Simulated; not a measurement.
# Bi2TeSe2, a composed functional: a self-consistent calculation at fixed positions

Program: an electronic-structure code (development build), plane waves with its own PAW datasets. The cell is a crystal's, with a point defect. It was generated, and needn't be a real material.

## Input

Lengths are in Å, energies in eV and positions fractional. Keys for the starting density, mixing and convergence are left out.

```yaml
crystal:
  lattice:
    - [4.145901, 0.123556, -0.010517]
    - [-1.965948, 3.47903, 0.060897]
    - [-2.061702, 1.26766, 9.702988]
  atoms:
    - { symbol: Bi, position: [0.385044, 0.592554, 0.174965] }
    - { symbol: Bi, position: [0.67936, 0.366795, 0.829363] }
    - { symbol: Te, position: [0.162169, 0.797091, 0.623168] }
    - { symbol: Se, position: [0.792728, 0.241565, 0.340225] }
    - { symbol: Se, position: [0.006858, 0.979805, 0.997774] }
kpoints:
  mp_grid: { grid: [5, 5, 2], shift: [0.0, 0.5, 0.5] }
magnetization:
  spin_polarized: false
scf:
  occupations: { method: methfessel_paxton, width: 0.0935 }
  lower_state_search: "off"
hamiltonian:
  pseudopotentials: { kind: paw }
  xc: { exchange: { b88: 0.22, pbe: 0.78 }, correlation: pbe }
basis:
  ecutwfc: 420
```

## Result

- Free energy: -42740.9551 eV per cell, -8548.1910 eV per atom (its zero depends on the PAW datasets)
- Energy extrapolated to zero smearing: -42740.9552 eV per cell
- Valence electrons: 78
- k-points at the start of the run: 25
- Spin: not polarised

Electrons near each atom are the smooth valence density's integral over a sphere (radii in Å: Bi 1.40, Te 1.40, Se 1.40). The spheres may overlap, only waves up to 11 Å⁻¹ are summed, and the values aren't ionic charges.

| Atom | Electrons |
|---|---|
| Bi 1 | 12.73 |
| Bi 2 | 12.81 |
| Te 3 | 14.05 |
| Se 4 | 14.92 |
| Se 5 | 15.17 |

Long-wave Fourier components of the smooth valence density, as its integral over the cell times exp(-iG·r), in electrons:

| h k l | d, Å | Re | Im |
|---|---|---|---|
| 0 0 1 | 9.675 | 9.21 | -2.33 |
| 0 0 2 | 4.838 | -4.66 | 0.29 |
| 1 0 0 | 3.646 | 9.98 | 4.19 |
| 1 0 -1 | 3.549 | -2.26 | -3.05 |
| 0 1 0 | 3.496 | 1.86 | -1.99 |
| 1 -1 -1 | 3.466 | -1.61 | 1.86 |
| 0 1 1 | 3.459 | -3.81 | 2.85 |
| 1 -1 0 | 3.370 | -7.38 | -5.63 |
| 1 0 1 | 3.289 | 4.96 | 4.62 |
| 0 0 3 | 3.225 | 12.8 | 6.97 |
| 1 -1 -2 | 3.166 | 13.5 | 3.23 |
| 0 1 -1 | 3.139 | 9.61 | -3.04 |
| 1 0 -2 | 3.087 | 43.7 | -5.91 |
| 0 1 2 | 3.062 | 45.2 | 5.87 |

This state isn't known to be the ground state.
